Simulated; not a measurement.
# W, PBE0: a self-consistent calculation at fixed positions

Program: an electronic-structure code (development build), plane waves with its own PAW datasets. The system is an isolated atom, molecule or cluster in a periodic box.

## Input

Lengths are in Å, energies in eV and positions fractional. Keys for the starting density, mixing and convergence are left out.

```yaml
crystal:
  lattice:
    - [9.52782, 0.0, 0.0]
    - [0.0, 9.369005, 0.0]
    - [0.0, 0.0, 9.221381]
  atoms:
    - { symbol: W, position: [0.5, 0.5, 0.5], spin: 4.0 }
kpoints:
  mp_grid: { grid: [1, 1, 1], shift: [0, 0, 0] }
magnetization:
  spin_polarized: true
scf:
  occupations: { method: gaussian, width: 0.0202 }
hamiltonian:
  pseudopotentials: { kind: paw }
  xc: pbe0
basis:
  ecutwfc: 420
```

## Result

- Free energy: -10375.5420 eV per cell, -10375.5420 eV per atom (its zero depends on the PAW datasets)
- Valence electrons: 14
- k-points at the start of the run: 1
- Spin: collinear
- Total spin moment of the cell: about 6.0 μB

Electrons near each atom are the smooth valence density's integral over a sphere (radii in Å: W 1.40). The spheres may overlap, only waves up to 11 Å⁻¹ are summed, and the values aren't ionic charges. The spin moments are the program's own, from other spheres that don't overlap.

| Atom | Electrons | Spin moment, μB |
|---|---|---|
| W 1 | 12.09 | 5.99 |

Long-wave Fourier components of the smooth valence density, as its integral over the cell times exp(-iG·r), in electrons:

| h k l | d, Å | Re | Im |
|---|---|---|---|
| 1 0 0 | 9.528 | -13.0 | 0.00 |
| 0 1 0 | 9.369 | -13.0 | 0.00 |
| 0 0 1 | 9.221 | -12.9 | 0.00 |
| 1 1 0 | 6.680 | 12.1 | 0.00 |
| 1 -1 0 | 6.680 | 12.1 | 0.00 |
| 1 0 1 | 6.626 | 12.0 | 0.00 |
| 1 0 -1 | 6.626 | 12.0 | 0.00 |
| 0 1 1 | 6.572 | 12.0 | 0.00 |
| 0 1 -1 | 6.572 | 12.0 | 0.00 |
| 1 1 1 | 5.410 | -11.2 | 0.00 |
| 1 1 -1 | 5.410 | -11.2 | 0.00 |
| 1 -1 1 | 5.410 | -11.2 | 0.00 |
| 1 -1 -1 | 5.410 | -11.2 | 0.00 |
| 2 0 0 | 4.764 | 10.6 | 0.00 |

This state isn't known to be the ground state.
